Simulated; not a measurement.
# Si4O8, a composed functional: a self-consistent calculation at fixed positions

Program: an electronic-structure code (development build), plane waves with its own PAW datasets. The cell is strained, with displaced atoms. It was generated, and needn't be a real material.

## Input

Lengths are in Å, energies in eV and positions fractional. Keys for the starting density, mixing and convergence are left out.

```yaml
crystal:
  lattice:
    - [5.000755, -0.031084, -0.164615]
    - [-0.031084, 4.948917, -0.063808]
    - [-0.22976, -0.08906, 7.020789]
  atoms:
    - { symbol: Si, position: [0.276056, 0.306707, 0.997009] }
    - { symbol: Si, position: [0.198501, 0.772195, 0.260416] }
    - { symbol: Si, position: [0.673766, 0.730556, 0.518187] }
    - { symbol: Si, position: [0.812546, 0.201453, 0.731085] }
    - { symbol: O, position: [0.286941, 0.068338, 0.193872] }
    - { symbol: O, position: [0.384261, 0.747636, 0.419518] }
    - { symbol: O, position: [0.74084, 0.886937, 0.679764] }
    - { symbol: O, position: [0.604358, 0.257067, 0.920847] }
    - { symbol: O, position: [0.759105, 0.43424, 0.593231] }
    - { symbol: O, position: [0.876836, 0.77642, 0.334573] }
    - { symbol: O, position: [0.267386, 0.602737, 0.07751] }
    - { symbol: O, position: [0.099971, 0.26958, 0.828681] }
kpoints:
  mp_grid: { grid: [4, 4, 3], shift: [0.5, 0.0, 0.0] }
magnetization:
  spin_polarized: false
scf:
  occupations: { method: fermi_dirac }
  lower_state_search: "off"
hamiltonian:
  pseudopotentials: { kind: paw }
  xc: { exchange: { slater: 0.88, rpw86: 0.12 }, correlation: lda }
basis:
  ecutwfc: 420
```

## Result

- Free energy: -6934.9883 eV per cell, -577.9157 eV per atom (its zero depends on the PAW datasets)
- Energy extrapolated to zero smearing: -6934.9883 eV per cell
- Valence electrons: 64
- k-points at the start of the run: 24
- Spin: not polarised

Electrons near each atom are the smooth valence density's integral over a sphere (radii in Å: Si 1.40, O 0.95). The spheres may overlap, only waves up to 11 Å⁻¹ are summed, and the values aren't ionic charges.

| Atom | Electrons |
|---|---|
| Si 1 | 7.27 |
| Si 2 | 8.25 |
| Si 3 | 8.53 |
| Si 4 | 7.32 |
| O 5 | 5.84 |
| O 6 | 6.18 |
| O 7 | 6.16 |
| O 8 | 5.78 |
| O 9 | 6.03 |
| O 10 | 5.83 |
| O 11 | 6.03 |
| O 12 | 6.14 |

Long-wave Fourier components of the smooth valence density, as its integral over the cell times exp(-iG·r), in electrons:

| h k l | d, Å | Re | Im |
|---|---|---|---|
| 0 0 1 | 7.008 | -0.73 | 0.57 |
| 1 0 0 | 4.992 | -1.90 | 0.31 |
| 0 1 0 | 4.947 | -0.41 | 2.54 |
| 1 0 -1 | 4.199 | 14.8 | -15.5 |
| 0 1 -1 | 4.093 | -15.7 | -12.3 |
| 0 1 1 | 3.993 | 13.5 | -17.8 |
| 1 0 1 | 3.945 | -16.0 | -11.6 |
| 1 -1 0 | 3.538 | -0.24 | 0.89 |
| 0 0 2 | 3.504 | -2.01 | 0.83 |
| 1 1 0 | 3.490 | -0.73 | -0.81 |
| 1 1 -1 | 3.208 | 0.63 | 9.33 |
| 1 -1 -1 | 3.195 | 5.43 | -0.28 |
| 1 -1 1 | 3.124 | -8.49 | 1.44 |
| 1 1 1 | 3.047 | 2.02 | 5.69 |

This state isn't known to be the ground state.
